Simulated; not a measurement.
# Ba2BiHoO6, r2SCAN: a self-consistent calculation at fixed positions

Program: an electronic-structure code (development build), plane waves with its own PAW datasets. The cell is a known structure type with other elements put in, at an estimated volume. It was generated, and needn't be a real material.

## Input

Lengths are in Å, energies in eV and positions fractional. Keys for the starting density, mixing and convergence are left out.

```yaml
crystal:
  lattice:
    - [0.0, 4.347634, 4.347634]
    - [4.347634, 0.0, 4.347634]
    - [4.347634, 4.347634, 0.0]
  atoms:
    - { symbol: Ba, position: [0.25, 0.25, 0.25] }
    - { symbol: Ba, position: [0.75, 0.75, 0.75] }
    - { symbol: Bi, position: [0.0, 0.0, 0.0] }
    - { symbol: Ho, position: [0.5, 0.5, 0.5] }
    - { symbol: O, position: [0.758, 0.242, 0.242] }
    - { symbol: O, position: [0.242, 0.758, 0.242] }
    - { symbol: O, position: [0.242, 0.758, 0.758] }
    - { symbol: O, position: [0.758, 0.242, 0.758] }
    - { symbol: O, position: [0.242, 0.242, 0.758] }
    - { symbol: O, position: [0.758, 0.758, 0.242] }
kpoints:
  mp_grid: { grid: [4, 4, 4], shift: [0.0, 0.0, 0.0] }
magnetization:
  spin_polarized: true
  magnetic_field: -6.93
scf:
  occupations: { method: fermi_dirac }
hamiltonian:
  pseudopotentials: { kind: paw }
  xc: r2scan
basis:
  ecutwfc: 500
```

## Result

- Free energy: -39094.3207 eV per cell, -3909.4321 eV per atom (its zero depends on the PAW datasets)
- Energy extrapolated to zero smearing: -39094.3207 eV per cell
- Valence electrons: 92
- k-points at the start of the run: 8
- Spin: collinear
- Total spin moment of the cell: about -4.0 μB

Electrons near each atom are the smooth valence density's integral over a sphere (radii in Å: Ba 1.40, Bi 1.40, Ho 1.40, O 0.95). The spheres may overlap, only waves up to 11 Å⁻¹ are summed, and the values aren't ionic charges. The spin moments are the program's own, from other spheres that don't overlap.

| Atom | Electrons | Spin moment, μB |
|---|---|---|
| Ba 1 | 7.31 | 0.00 |
| Ba 2 | 7.31 | 0.00 |
| Bi 3 | 13.12 | 0.00 |
| Ho 4 | 18.98 | -3.91 |
| O 5 | 5.69 | -0.01 |
| O 6 | 5.69 | -0.01 |
| O 7 | 5.69 | -0.01 |
| O 8 | 5.69 | -0.01 |
| O 9 | 5.69 | -0.01 |
| O 10 | 5.69 | -0.01 |

Long-wave Fourier components of the smooth valence density, as the integral over the cell of the density times exp(-iG·r), in electrons:

| h k l | d, Å | Re | Im |
|---|---|---|---|
| 0 0 1 | 5.020 | -4.29 | 0.00 |
| 0 1 0 | 5.020 | -4.29 | 0.00 |
| 1 0 0 | 5.020 | -4.29 | 0.00 |
| 1 1 1 | 5.020 | -4.29 | 0.00 |
| 0 1 1 | 4.348 | 26.3 | 0.00 |
| 1 0 1 | 4.348 | 26.3 | 0.00 |
| 1 1 0 | 4.348 | 26.3 | 0.00 |
| 0 1 -1 | 3.074 | 19.5 | 0.00 |
| 1 0 -1 | 3.074 | 19.5 | 0.00 |
| 1 1 2 | 3.074 | 19.5 | 0.00 |
| 1 2 1 | 3.074 | 19.5 | 0.00 |
| 1 -1 0 | 3.074 | 19.5 | 0.00 |
| 2 1 1 | 3.074 | 19.5 | 0.00 |
| 0 1 2 | 2.622 | -5.88 | 0.00 |

This state isn't known to be the ground state. An open f shell has many self-consistent states, and a run often ends in a higher one.
